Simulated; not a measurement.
# CoF3Ti, r2SCAN +U with spin-orbit coupling: a self-consistent calculation at fixed positions

Program: an electronic-structure code (development build), plane waves with its own PAW datasets. The cell is a known structure type with other elements put in, at an estimated volume. It was generated, and needn't be a real material.

## Input

Lengths are in Å, energies in eV and positions fractional. Keys for the starting density, mixing and convergence are left out.

```yaml
crystal:
  lattice:
    - [3.656066, 0.0, 0.0]
    - [0.0, 3.656066, 0.0]
    - [0.0, 0.0, 3.656066]
  atoms:
    - { symbol: Co, position: [0.0, 0.0, 0.0], spin: 3, spin_axis: [0.0, 0.0, 1.0] }
    - { symbol: F, position: [0.5, 0.5, 0.0] }
    - { symbol: F, position: [0.0, 0.5, 0.5] }
    - { symbol: F, position: [0.5, 0.0, 0.5] }
    - { symbol: Ti, position: [0.5, 0.5, 0.5], spin: -1, spin_axis: [0.0, 0.0, 1.0] }
kpoints:
  mp_grid: { grid: [5, 5, 5], shift: [0.0, 0.0, 0.0] }
magnetization:
  noncollinear: true
  spin_orbit: true
scf:
  occupations: { method: fermi_dirac }
hamiltonian:
  pseudopotentials: { kind: paw_fr }
  xc: r2scan
  hubbard:
    projectors: all-electron-ortho-atomic
    sites:
      - { species: Co, l: d, u_eff: 4.32 }
      - { species: Ti, l: d, u_eff: 6.25 }
basis:
  ecutwfc: 500
```

## Result

- Free energy: -10057.9208 eV per cell, -2011.5842 eV per atom (its zero depends on the PAW datasets)
- Energy extrapolated to zero smearing: -10057.9051 eV per cell
- Valence electrons: 50
- k-points at the start of the run: 125 (the crystal's symmetry wasn't imposed)
- Spin: spinor wavefunctions
- Total spin moment of the cell: about (0.0, 0.0, 0.4) μB

Electrons near each atom are the smooth valence density's integral over a sphere (radii in Å: Co 1.39, F 0.96, Ti 1.40). The spheres may overlap, only waves up to 11 Å⁻¹ are summed, and the values aren't ionic charges. The spin moments are the program's own, under a smooth weight round each atom that overlaps its neighbours', so an atom can show some of a neighbour's spin and they needn't add up to the total.

| Atom | Electrons | Spin moment (x, y, z), μB |
|---|---|---|
| Co 1 | 15.92 | 0.00, 0.00, 1.82 |
| F 2 | 6.95 | 0.00, 0.00, -0.23 |
| F 3 | 6.94 | 0.00, 0.00, -0.24 |
| F 4 | 6.94 | 0.00, 0.00, -0.24 |
| Ti 5 | 13.49 | 0.00, 0.00, -1.30 |

Eigenvalues of the Hubbard occupation matrices (spin and orbital together):

- Co 1 3d: 0.01 0.01 0.99 0.99 0.99 0.99 0.99 0.99 1.00 1.00
- Ti 5 3d: 0.06 0.06 0.07 0.07 0.15 0.15 0.15 0.15 0.71 0.99

Long-wave Fourier components of the smooth valence density, as its integral over the cell times exp(-iG·r), in electrons:

| h k l | d, Å | Re | Im |
|---|---|---|---|
| 0 0 1 | 3.656 | -0.61 | 0.00 |
| 0 1 0 | 3.656 | -0.59 | 0.00 |
| 1 0 0 | 3.656 | -0.59 | 0.00 |
| 0 1 1 | 2.585 | 13.2 | 0.00 |
| 0 1 -1 | 2.585 | 13.2 | 0.00 |
| 1 0 1 | 2.585 | 13.2 | 0.00 |
| 1 0 -1 | 2.585 | 13.2 | 0.00 |
| 1 1 0 | 2.585 | 13.1 | 0.00 |
| 1 -1 0 | 2.585 | 13.3 | 0.00 |
| 1 1 1 | 2.111 | 17.7 | 0.00 |
| 1 1 -1 | 2.111 | 17.7 | 0.00 |
| 1 -1 1 | 2.111 | 17.7 | 0.00 |
| 1 -1 -1 | 2.111 | 17.7 | 0.00 |
| 0 0 2 | 1.828 | 24.5 | 0.00 |

This state isn't known to be the ground state.
